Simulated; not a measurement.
# ZrSrO3, a composed functional: a self-consistent calculation at fixed positions

Program: an electronic-structure code (development build), plane waves with its own PAW datasets. The cell is strained, with displaced atoms. It was generated, and needn't be a real material.

## Input

Lengths are in Å, energies in eV and positions fractional. Keys for the starting density, mixing and convergence are left out.

```yaml
crystal:
  lattice:
    - [4.07441, 0.02189, -0.010111]
    - [0.02189, 4.003324, -0.014115]
    - [-0.010111, -0.014115, 4.10791]
  atoms:
    - { symbol: Zr, position: [0.013627, 0.009918, 0.006178] }
    - { symbol: Sr, position: [0.499732, 0.510297, 0.520956] }
    - { symbol: O, position: [0.489439, 0.004968, 0.012519] }
    - { symbol: O, position: [0.034378, 0.486184, 0.990136] }
    - { symbol: O, position: [0.001975, 0.020262, 0.50169] }
kpoints:
  mp_grid: { grid: [3, 3, 3], shift: [0, 0, 0] }
magnetization:
  spin_polarized: false
scf:
  occupations: { method: cold, width: 0.0629 }
hamiltonian:
  pseudopotentials: { kind: paw }
  xc:
    exchange: hjs_pbesol
    correlation: pbesol
    exx: { coeff: 0.261, omega: 0.238 }
basis:
  ecutwfc: 420
```

## Result

The hybrid ran on the mesh above. Its free energy and density were then corrected to a 5×5×5 mesh, by adding the change that a PBEsol run showed between the two meshes.

- Free energy: -9354.1537 eV per cell, -1870.8307 eV per atom (its zero depends on the PAW datasets)
- Valence electrons: 40
- k-points at the start of the run: 14
- Spin: not polarised

Electrons near each atom are the smooth valence density's integral over a sphere (radii in Å: Zr 1.40, Sr 1.40, O 0.95). The spheres may overlap, only waves up to 11 Å⁻¹ are summed, and the values aren't ionic charges.

| Atom | Electrons |
|---|---|
| Zr 1 | 10.90 |
| Sr 2 | 7.98 |
| O 3 | 5.81 |
| O 4 | 5.84 |
| O 5 | 5.79 |

Long-wave Fourier components of the smooth valence density, as the integral over the cell of the density times exp(-iG·r), in electrons:

| h k l | d, Å | Re | Im |
|---|---|---|---|
| 0 0 1 | 4.108 | 6.87 | 0.49 |
| 1 0 0 | 4.074 | 6.69 | -2.25 |
| 0 1 0 | 4.003 | 6.77 | -1.38 |
| 1 0 -1 | 2.900 | 5.42 | -1.56 |
| 1 0 1 | 2.886 | 5.42 | -1.81 |
| 0 1 -1 | 2.877 | 5.52 | 0.79 |
| 1 1 0 | 2.871 | 5.42 | -1.31 |
| 0 1 1 | 2.857 | 5.41 | -1.96 |
| 1 -1 0 | 2.840 | 5.58 | 1.57 |
| 1 1 -1 | 2.362 | -10.2 | 0.07 |
| 1 1 1 | 2.344 | -10.1 | 0.80 |
| 1 -1 1 | 2.338 | -10.0 | 0.38 |
| 1 -1 -1 | 2.334 | -9.73 | -0.35 |
| 0 0 2 | 2.054 | 15.2 | -1.06 |

This state isn't known to be the ground state.
